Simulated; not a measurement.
# NH3, a composed functional: a self-consistent calculation at fixed positions

Program: an electronic-structure code (development build), plane waves with its own PAW datasets. The system is an isolated atom, molecule or cluster in a periodic box.

## Input

Lengths are in Å, energies in eV and positions fractional. Keys for the starting density, mixing and convergence are left out.

```yaml
crystal:
  lattice:
    - [10.029995, 0.0, 0.0]
    - [0.0, 11.069525, 0.0]
    - [0.0, 0.0, 10.80886]
  atoms:
    - { symbol: "N", position: [0.533521495, 0.491460851, 0.479603946] }
    - { symbol: H, position: [0.52215539, 0.485080806, 0.567135021] }
    - { symbol: H, position: [0.480868048, 0.577328106, 0.453102613] }
    - { symbol: H, position: [0.466478505, 0.422671894, 0.432864979] }
kpoints:
  mp_grid: { grid: [1, 1, 1], shift: [0.0, 0.0, 0.0] }
magnetization:
  spin_polarized: false
scf:
  occupations: { method: fixed }
  lower_state_search: "off"
hamiltonian:
  pseudopotentials: { kind: paw }
  xc: { exchange: rpbe, correlation: lyp }
basis:
  ecutwfc: 420
```

## Result

- Free energy: -434.3346 eV per cell, -108.5836 eV per atom (its zero depends on the PAW datasets)
- Valence electrons: 8
- k-points at the start of the run: 1
- Spin: not polarised

Electrons near each atom are the smooth valence density's integral over a sphere (radii in Å: N 1.02, H 0.66). The spheres may overlap, only waves up to 11 Å⁻¹ are summed, and the values aren't ionic charges.

| Atom | Electrons |
|---|---|
| N 1 | 5.26 |
| H 2 | 1.09 |
| H 3 | 0.80 |
| H 4 | 0.78 |

Long-wave Fourier components of the smooth valence density, as its integral over the cell times exp(-iG·r), in electrons:

| h k l | d, Å | Re | Im |
|---|---|---|---|
| 0 1 0 | 11.069 | -7.54 | -0.36 |
| 0 0 1 | 10.809 | -7.51 | -0.94 |
| 1 0 0 | 10.030 | -7.47 | 0.99 |
| 0 1 1 | 7.734 | 7.04 | 1.17 |
| 0 1 -1 | 7.734 | 7.14 | -0.52 |
| 1 1 0 | 7.433 | 7.08 | -0.65 |
| 1 -1 0 | 7.433 | 7.01 | -1.31 |
| 1 0 1 | 7.352 | 7.06 | -0.08 |
| 1 0 -1 | 7.352 | 6.97 | -1.82 |
| 1 1 1 | 6.124 | -6.67 | -0.14 |
| 1 1 -1 | 6.124 | -6.66 | 1.41 |
| 1 -1 1 | 6.124 | -6.68 | 0.44 |
| 1 -1 -1 | 6.124 | -6.49 | 2.03 |
| 0 2 0 | 5.535 | 6.35 | 0.65 |

This state isn't known to be the ground state.
